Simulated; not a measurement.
# Li4Tm2, r2SCAN +U: a self-consistent calculation at fixed positions

Program: an electronic-structure code (development build), plane waves with its own PAW datasets. The cell is a known structure type with other elements put in, then strained and with its atoms displaced. It was generated, and needn't be a real material.

## Input

Lengths are in Å, energies in eV and positions fractional. Keys for the starting density, mixing and convergence are left out.

```yaml
crystal:
  lattice:
    - [-0.003092, 3.672466, 3.649882]
    - [3.666414, -0.004397, 3.651187]
    - [3.663714, 3.671071, -0.001697]
  atoms:
    - { symbol: Li, position: [0.593759, 0.62764, 0.634004], spin: 0.0 }
    - { symbol: Li, position: [0.194697, 0.62113, 0.545739], spin: 0.0 }
    - { symbol: Li, position: [0.643909, 0.65146, 0.076575], spin: 0.0 }
    - { symbol: Li, position: [0.663831, 0.093294, 0.653514], spin: 0.0 }
    - { symbol: Tm, position: [0.963992, 0.028481, 0.026663], spin: 2.0 }
    - { symbol: Tm, position: [0.270103, 0.256991, 0.248504], spin: -2.0 }
kpoints:
  mp_grid: { grid: [4, 4, 4], shift: [0.0, 0.0, 0.0] }
magnetization:
  spin_polarized: true
scf:
  occupations: { method: fermi_dirac, width: 0.0148 }
hamiltonian:
  pseudopotentials: { kind: paw }
  xc: r2scan
  hubbard:
    projectors: all-electron-ortho-atomic
    sites: [{ species: Tm, l: f, u_eff: 5.18 }]
basis:
  ecutwfc: 500
```

## Result

- Free energy: -26662.4611 eV per cell, -4443.7435 eV per atom (its zero depends on the PAW datasets)
- Energy extrapolated to zero smearing: -26662.4605 eV per cell
- Valence electrons: 58
- k-points at the start of the run: 36
- Spin: collinear
- Total spin moment of the cell: about -0.3 μB

Electrons near each atom are the smooth valence density's integral over a sphere (radii in Å: Li 1.40, Tm 1.40). The spheres may overlap, only waves up to 11 Å⁻¹ are summed, and the values aren't ionic charges. The spin moments are the program's own, from other spheres that don't overlap.

| Atom | Electrons | Spin moment, μB |
|---|---|---|
| Li 1 | 2.98 | -0.02 |
| Li 2 | 2.98 | 0.00 |
| Li 3 | 3.00 | -0.01 |
| Li 4 | 3.00 | -0.02 |
| Tm 5 | 20.85 | 2.01 |
| Tm 6 | 20.85 | -2.10 |

Long-wave Fourier components of the smooth valence density, as its integral over the cell times exp(-iG·r), in electrons:

| h k l | d, Å | Re | Im |
|---|---|---|---|
| 0 1 0 | 4.234 | 14.6 | -17.8 |
| 1 0 0 | 4.232 | 11.8 | -11.2 |
| 0 0 1 | 4.230 | 15.3 | -18.3 |
| 1 1 1 | 4.227 | 17.6 | 13.1 |
| 1 0 1 | 3.674 | -1.03 | 3.21 |
| 0 1 1 | 3.667 | -0.44 | -5.01 |
| 1 1 0 | 3.651 | 0.97 | 3.68 |
| 1 -1 0 | 2.597 | 27.3 | 6.27 |
| 1 1 2 | 2.593 | 27.2 | -6.51 |
| 0 1 -1 | 2.591 | 28.3 | -1.45 |
| 2 1 1 | 2.589 | 27.4 | -3.35 |
| 1 0 -1 | 2.587 | 27.7 | 5.79 |
| 1 2 1 | 2.587 | 27.3 | -7.22 |
| 1 -1 1 | 2.215 | 12.9 | -11.9 |

A later search on this cell and these settings reached a lower state, so the state above isn't the ground state. An open f shell has many self-consistent states, and a run often ends in a higher one.
